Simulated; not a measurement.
# Pt3Ce3Mg3, PBE: a self-consistent calculation at fixed positions

Program: an electronic-structure code (development build), plane waves with its own PAW datasets. The cell is strained, with displaced atoms. It was generated, and needn't be a real material.

## Input

Lengths are in Å, energies in eV and positions fractional. Keys for the starting density, mixing and convergence are left out.

```yaml
crystal:
  lattice:
    - [7.643285, 0.143751, 0.151637]
    - [-3.697151, 6.710291, -0.034462]
    - [0.083111, 0.026173, 4.322258]
  atoms:
    - { symbol: Pt, position: [0.99969, 0.998929, 0.002765] }
    - { symbol: Ce, position: [0.398278, 0.973814, 0.05987] }
    - { symbol: Ce, position: [0.57737, 0.580296, 0.968986] }
    - { symbol: Ce, position: [0.011899, 0.413753, 0.030137] }
    - { symbol: Mg, position: [0.769404, 0.020777, 0.506179] }
    - { symbol: Mg, position: [0.243441, 0.23792, 0.488652] }
    - { symbol: Mg, position: [6.1e-05, 0.767815, 0.509641] }
    - { symbol: Pt, position: [0.722466, 0.375051, 0.464501] }
    - { symbol: Pt, position: [0.337685, 0.666812, 0.519449] }
kpoints:
  mp_grid: { grid: [3, 3, 4], shift: [0.5, 0.0, 0.5] }
magnetization:
  spin_polarized: false
scf:
  occupations: { method: fermi_dirac }
  lower_state_search: "off"
hamiltonian:
  pseudopotentials: { kind: paw }
  xc: pbe
basis:
  ecutwfc: 420
```

## Result

- Free energy: -63074.0237 eV per cell, -7008.2249 eV per atom (its zero depends on the PAW datasets)
- Energy extrapolated to zero smearing: -63073.6216 eV per cell
- Valence electrons: 120
- k-points at the start of the run: 18
- Spin: not polarised

Electrons near each atom are the smooth valence density's integral over a sphere (radii in Å: Pt 1.40, Ce 1.40, Mg 1.40). The spheres may overlap, only waves up to 11 Å⁻¹ are summed, and the values aren't ionic charges.

| Atom | Electrons |
|---|---|
| Pt 1 | 16.91 |
| Ce 2 | 9.28 |
| Ce 3 | 9.26 |
| Ce 4 | 9.32 |
| Mg 5 | 8.96 |
| Mg 6 | 8.95 |
| Mg 7 | 9.03 |
| Pt 8 | 16.93 |
| Pt 9 | 16.93 |

Long-wave Fourier components of the smooth valence density, as its integral over the cell times exp(-iG·r), in electrons:

| h k l | d, Å | Re | Im |
|---|---|---|---|
| 0 1 0 | 6.778 | 0.19 | 2.78 |
| 1 0 0 | 6.760 | 8.94 | 0.16 |
| 1 -1 0 | 6.550 | 2.45 | 1.98 |
| 0 0 1 | 4.320 | -17.2 | -4.08 |
| 1 1 0 | 3.953 | 25.8 | -6.66 |
| 1 -2 0 | 3.828 | 22.2 | 4.64 |
| 2 -1 0 | 3.817 | 23.4 | -8.47 |
| 1 0 1 | 3.707 | 10.2 | -2.94 |
| 0 1 1 | 3.661 | 8.96 | -1.27 |
| 1 -1 1 | 3.653 | 9.66 | 4.44 |
| 0 1 -1 | 3.625 | 19.1 | 0.53 |
| 1 0 -1 | 3.576 | 7.31 | -1.96 |
| 1 -1 -1 | 3.561 | 17.2 | -3.93 |
| 0 2 0 | 3.389 | 9.29 | 2.38 |

This state isn't known to be the ground state.
